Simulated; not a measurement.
# NiSnF6, LDA +U: a self-consistent calculation at fixed positions

Program: an electronic-structure code (development build), plane waves with its own PAW datasets. The cell matches entry 1537436 of the Crystallography Open Database, at 1.047 times its volume per atom.

## Input

Lengths are in Å, energies in eV and positions fractional. Keys for the starting density, mixing and convergence are left out.

```yaml
crystal:
  lattice:
    - [2.615465, 4.530115, 0.0]
    - [-2.615465, 4.530115, 0.0]
    - [-2.615465, 1.510035, 4.657954]
  atoms:
    - { symbol: Ni, position: [0.5, 0.0, 0.5] }
    - { symbol: Sn, position: [0.0, 0.0, 0.0] }
    - { symbol: F, position: [0.421, 0.56, 0.249] }
    - { symbol: F, position: [0.019, 0.172, 0.249] }
    - { symbol: F, position: [0.809, 0.77, 0.249] }
    - { symbol: F, position: [0.579, 0.44, 0.751] }
    - { symbol: F, position: [0.981, 0.828, 0.751] }
    - { symbol: F, position: [0.191, 0.23, 0.751] }
kpoints:
  mp_grid: { grid: [4, 5, 4], shift: [0.5, 0.0, 0.0] }
magnetization:
  spin_polarized: true
scf:
  occupations: { method: fermi_dirac }
hamiltonian:
  pseudopotentials: { kind: paw }
  xc: lda
  hubbard:
    projectors: atomic
    sites: [{ species: Ni, l: d, u_eff: 2.01 }]
    double_counting: amf
basis:
  ecutwfc: 420
```

## Result

- Free energy: -16413.3623 eV per cell, -2051.6703 eV per atom (its zero depends on the PAW datasets)
- Energy extrapolated to zero smearing: -16413.3621 eV per cell
- Valence electrons: 74
- k-points at the start of the run: 40
- Spin: collinear
- Total spin moment of the cell: about 2.0 μB

Electrons near each atom are the smooth valence density's integral over a sphere (radii in Å: Ni 1.38, Sn 1.40, F 0.96). The spheres may overlap, only waves up to 11 Å⁻¹ are summed, and the values aren't ionic charges. The spin moments are the program's own, from other spheres that don't overlap.

| Atom | Electrons | Spin moment, μB |
|---|---|---|
| Ni 1 | 16.43 | 1.75 |
| Sn 2 | 12.82 | 0.00 |
| F 3 | 6.65 | 0.04 |
| F 4 | 6.65 | 0.04 |
| F 5 | 6.65 | 0.04 |
| F 6 | 6.65 | 0.04 |
| F 7 | 6.65 | 0.04 |
| F 8 | 6.65 | 0.04 |

Eigenvalues of the Hubbard occupation matrices (spin up; spin down):

- Ni 1 3d: 1.00 1.00 1.00 1.00 1.00; 0.15 0.15 1.00 1.00 1.00

Long-wave Fourier components of the smooth valence density, as its integral over the cell times exp(-iG·r), in electrons:

| h k l | d, Å | Re | Im |
|---|---|---|---|
| 0 0 1 | 4.658 | -4.68 | 0.00 |
| 0 1 1 | 4.309 | 0.96 | 0.00 |
| 1 1 0 | 4.309 | 0.96 | 0.00 |
| 1 0 0 | 4.309 | 0.96 | 0.00 |
| 1 0 -1 | 3.801 | 19.8 | 0.00 |
| 1 1 1 | 3.801 | 19.8 | 0.00 |
| 0 1 0 | 3.801 | 19.8 | 0.00 |
| 0 1 2 | 2.766 | 23.8 | 0.00 |
| 1 1 -1 | 2.766 | 23.8 | 0.00 |
| 1 0 1 | 2.766 | 23.8 | 0.00 |
| 1 -1 -1 | 2.615 | 6.31 | 0.00 |
| 2 1 0 | 2.615 | 6.31 | 0.00 |
| 1 2 1 | 2.615 | 6.31 | 0.00 |
| 1 0 -2 | 2.378 | -9.84 | 0.00 |

This state isn't known to be the ground state.
